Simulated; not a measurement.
# Zr2Zn4, a composed functional: a self-consistent calculation at fixed positions

Program: an electronic-structure code (development build), plane waves with its own PAW datasets. The cell is a known structure type with other elements put in, at an estimated volume, with no exact symmetry. It was generated, and needn't be a real material.

## Input

Lengths are in Å, energies in eV and positions fractional. Keys for the starting density, mixing and convergence are left out.

```yaml
crystal:
  lattice:
    - [-0.06883275, 3.74170446, 3.66328124]
    - [3.78824167, -0.04915943, 3.64360894]
    - [3.73234748, 3.66613899, 0.00673374]
  atoms:
    - { symbol: Zr, position: [0.055557, 0.001597, 0.980362] }
    - { symbol: Zr, position: [0.314164, 0.132483, 0.244058] }
    - { symbol: Zn, position: [0.590802, 0.594602, 0.688564] }
    - { symbol: Zn, position: [0.185155, 0.609642, 0.565076] }
    - { symbol: Zn, position: [0.597486, 0.588286, 0.221576] }
    - { symbol: Zn, position: [0.617762, 0.145916, 0.640219] }
kpoints:
  mp_grid: { grid: [4, 4, 4], shift: [0.5, 0.5, 0.0] }
magnetization:
  spin_polarized: false
scf:
  occupations: { method: fermi_dirac, width: 0.0291 }
  lower_state_search: "off"
hamiltonian:
  pseudopotentials: { kind: paw }
  xc: { exchange: b88, correlation: vwn5 }
basis:
  ecutwfc: 420
```

## Result

- Free energy: -21931.3748 eV per cell, -3655.2291 eV per atom (its zero depends on the PAW datasets)
- Energy extrapolated to zero smearing: -21931.3671 eV per cell
- Valence electrons: 72
- k-points at the start of the run: 32
- Spin: not polarised

Electrons near each atom are the smooth valence density's integral over a sphere (radii in Å: Zr 1.40, Zn 1.40). The spheres may overlap, only waves up to 11 Å⁻¹ are summed, and the values aren't ionic charges.

| Atom | Electrons |
|---|---|
| Zr 1 | 10.06 |
| Zr 2 | 10.23 |
| Zn 3 | 11.53 |
| Zn 4 | 11.88 |
| Zn 5 | 11.93 |
| Zn 6 | 11.65 |

Long-wave Fourier components of the smooth valence density, as the integral over the cell of the density times exp(-iG·r), in electrons:

| h k l | d, Å | Re | Im |
|---|---|---|---|
| 1 0 0 | 4.361 | -15.5 | -1.88 |
| 0 1 0 | 4.330 | -4.37 | 3.03 |
| 1 1 1 | 4.257 | -10.9 | -5.96 |
| 0 0 1 | 4.247 | -8.91 | 3.83 |
| 0 1 1 | 3.793 | 10.1 | -4.15 |
| 1 0 1 | 3.727 | 2.01 | 0.32 |
| 1 1 0 | 3.650 | 10.7 | -3.93 |
| 1 -1 0 | 2.704 | 7.93 | -4.57 |
| 1 0 -1 | 2.634 | 11.9 | 1.05 |
| 1 2 1 | 2.626 | 7.34 | 5.79 |
| 2 1 1 | 2.617 | 9.43 | -3.74 |
| 1 1 2 | 2.615 | 11.3 | 11.5 |
| 0 1 -1 | 2.599 | 9.57 | -0.83 |
| 1 -1 -1 | 2.300 | 17.2 | 5.73 |

This state isn't known to be the ground state.
